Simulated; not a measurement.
# Ir2O6Nb2Dy2Cl2H4, PBE: a self-consistent calculation at fixed positions

Program: an electronic-structure code (development build), plane waves with its own PAW datasets. The cell is a stack of two films. It was generated, and needn't be a real material.

## Input

Lengths are in Å, energies in eV and positions fractional. Keys for the starting density, mixing and convergence are left out.

```yaml
crystal:
  lattice:
    - [7.288938, -0.083376, -0.095149]
    - [0.037463, -3.544914, -0.060618]
    - [-0.115077, 0.163165, 9.089032]
  atoms:
    - { symbol: Ir, position: [0.440837, 0.322218, 0.280117] }
    - { symbol: Ir, position: [0.678069, 0.775021, 0.204881] }
    - { symbol: O, position: [0.22091, 0.308922, 0.139846] }
    - { symbol: O, position: [0.13131, 0.794717, 0.057098] }
    - { symbol: Nb, position: [0.929342, 0.336917, 0.157953] }
    - { symbol: Nb, position: [0.437323, 0.813758, 0.01869] }
    - { symbol: Dy, position: [0.359354, 0.191121, 0.513611] }
    - { symbol: Dy, position: [0.009046, 0.740856, 0.775457] }
    - { symbol: Cl, position: [0.69326, 0.722845, 0.495206] }
    - { symbol: Cl, position: [0.67382, 0.22684, 0.805287] }
    - { symbol: O, position: [0.209416, 0.735572, 0.414941] }
    - { symbol: O, position: [0.172125, 0.222352, 0.880128] }
    - { symbol: H, position: [0.071054, 0.72024, 0.433281] }
    - { symbol: H, position: [0.31732, 0.220733, 0.856537] }
    - { symbol: O, position: [0.334207, 0.730535, 0.681509] }
    - { symbol: O, position: [0.03154, 0.223539, 0.618171] }
    - { symbol: H, position: [0.439867, 0.738771, 0.738046] }
    - { symbol: H, position: [0.923393, 0.238187, 0.555181] }
kpoints:
  mp_grid: { grid: [3, 5, 2], shift: [0.5, 0.0, 0.0] }
magnetization:
  spin_polarized: false
scf:
  occupations: { method: fermi_dirac }
  lower_state_search: "off"
hamiltonian:
  pseudopotentials: { kind: paw }
  xc: pbe
basis:
  ecutwfc: 420
```

## Result

- Free energy: -59805.1042 eV per cell, -3322.5058 eV per atom (its zero depends on the PAW datasets)
- Energy extrapolated to zero smearing: -59804.2704 eV per cell
- Valence electrons: 154
- k-points at the start of the run: 16
- Spin: not polarised

Electrons near each atom are the smooth valence density's integral over a sphere (radii in Å: Ir 1.40, O 0.95, Nb 1.40, Dy 1.40, Cl 1.28, H 0.66). The spheres may overlap, only waves up to 11 Å⁻¹ are summed, and the values aren't ionic charges.

| Atom | Electrons |
|---|---|
| Ir 1 | 16.27 |
| Ir 2 | 16.29 |
| O 3 | 5.56 |
| O 4 | 5.49 |
| Nb 5 | 11.18 |
| Nb 6 | 11.15 |
| Dy 7 | 18.39 |
| Dy 8 | 17.93 |
| Cl 9 | 6.23 |
| Cl 10 | 6.19 |
| O 11 | 5.82 |
| O 12 | 5.75 |
| H 13 | 0.90 |
| H 14 | 0.84 |
| O 15 | 5.92 |
| O 16 | 5.89 |
| H 17 | 1.22 |
| H 18 | 1.07 |

Long-wave Fourier components of the smooth valence density, as its integral over the cell times exp(-iG·r), in electrons:

| h k l | d, Å | Re | Im |
|---|---|---|---|
| 0 0 1 | 9.083 | 0.28 | -11.1 |
| 1 0 0 | 7.286 | -7.58 | -22.5 |
| 1 0 -1 | 5.754 | 2.59 | -16.5 |
| 1 0 1 | 5.615 | 20.4 | 33.7 |
| 0 0 2 | 4.541 | -13.3 | -14.7 |
| 1 0 -2 | 3.898 | -16.1 | -16.0 |
| 1 0 2 | 3.811 | -8.12 | -24.5 |
| 2 0 0 | 3.643 | 8.37 | 6.63 |
| 0 1 0 | 3.543 | 0.26 | 2.70 |
| 2 0 -1 | 3.411 | 3.82 | -24.0 |
| 2 0 1 | 3.352 | 9.72 | -4.32 |
| 0 1 -1 | 3.340 | 8.01 | 5.01 |
| 0 1 1 | 3.263 | -10.1 | 20.4 |
| 1 1 0 | 3.213 | -18.2 | 5.78 |

This state isn't known to be the ground state.
